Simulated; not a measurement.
# Cs4Sb6, PBE: a self-consistent calculation at fixed positions

Program: an electronic-structure code (development build), plane waves with its own PAW datasets. The cell is a known structure type with other elements put in, at an estimated volume. It was generated, and needn't be a real material.

## Input

Lengths are in Å, energies in eV and positions fractional. Keys for the starting density, mixing and convergence are left out.

```yaml
crystal:
  lattice:
    - [-5.171656, 0.0, 4.833173]
    - [5.171656, 0.0, 4.833173]
    - [0.0, 7.847335, 4.833173]
  atoms:
    - { symbol: Cs, position: [0.718, 0.282, 0.0] }
    - { symbol: Cs, position: [0.282, 0.718, 0.0] }
    - { symbol: Cs, position: [0.75, 0.25, 0.5] }
    - { symbol: Cs, position: [0.25, 0.75, 0.5] }
    - { symbol: Sb, position: [0.1333, 0.1333, 0.147] }
    - { symbol: Sb, position: [0.2803, 0.2803, 0.853] }
    - { symbol: Sb, position: [0.8667, 0.8667, 0.853] }
    - { symbol: Sb, position: [0.7197, 0.7197, 0.147] }
    - { symbol: Sb, position: [0.8519, 0.8519, 0.2962] }
    - { symbol: Sb, position: [0.1481, 0.1481, 0.7038] }
kpoints:
  mp_grid: { grid: [3, 3, 3], shift: [0.5, 0.5, 0.5] }
magnetization:
  spin_polarized: false
scf:
  occupations: { method: fermi_dirac }
  lower_state_search: "off"
hamiltonian:
  pseudopotentials: { kind: paw }
  xc: pbe
basis:
  ecutwfc: 420
```

## Result

- Free energy: -61584.0517 eV per cell, -6158.4052 eV per atom (its zero depends on the PAW datasets)
- Energy extrapolated to zero smearing: -61584.0495 eV per cell
- Valence electrons: 126
- k-points at the start of the run: 8
- Spin: not polarised

Electrons near each atom are the smooth valence density's integral over a sphere (radii in Å: Cs 1.40, Sb 1.40). The spheres may overlap, only waves up to 11 Å⁻¹ are summed, and the values aren't ionic charges.

| Atom | Electrons |
|---|---|
| Cs 1 | 6.73 |
| Cs 2 | 6.73 |
| Cs 3 | 6.70 |
| Cs 4 | 6.70 |
| Sb 5 | 13.73 |
| Sb 6 | 13.73 |
| Sb 7 | 13.73 |
| Sb 8 | 13.73 |
| Sb 9 | 13.71 |
| Sb 10 | 13.71 |

Long-wave Fourier components of the smooth valence density, as its integral over the cell times exp(-iG·r), in electrons:

| h k l | d, Å | Re | Im |
|---|---|---|---|
| 0 0 1 | 7.847 | 25.3 | 0.00 |
| 0 1 0 | 6.440 | 25.6 | 0.00 |
| 0 1 1 | 6.440 | 25.6 | 0.00 |
| 1 0 0 | 6.440 | 25.6 | 0.00 |
| 1 0 1 | 6.440 | 25.6 | 0.00 |
| 1 -1 0 | 5.172 | 50.8 | 0.00 |
| 1 1 1 | 4.833 | -17.3 | 0.00 |
| 1 -1 1 | 4.318 | 21.5 | 0.00 |
| 1 -1 -1 | 4.318 | 21.5 | 0.00 |
| 0 1 2 | 4.204 | -20.9 | 0.00 |
| 0 1 -1 | 4.204 | -20.9 | 0.00 |
| 1 0 2 | 4.204 | -20.9 | 0.00 |
| 1 0 -1 | 4.204 | -20.9 | 0.00 |
| 1 1 0 | 4.115 | -10.2 | 0.00 |

This state isn't known to be the ground state.
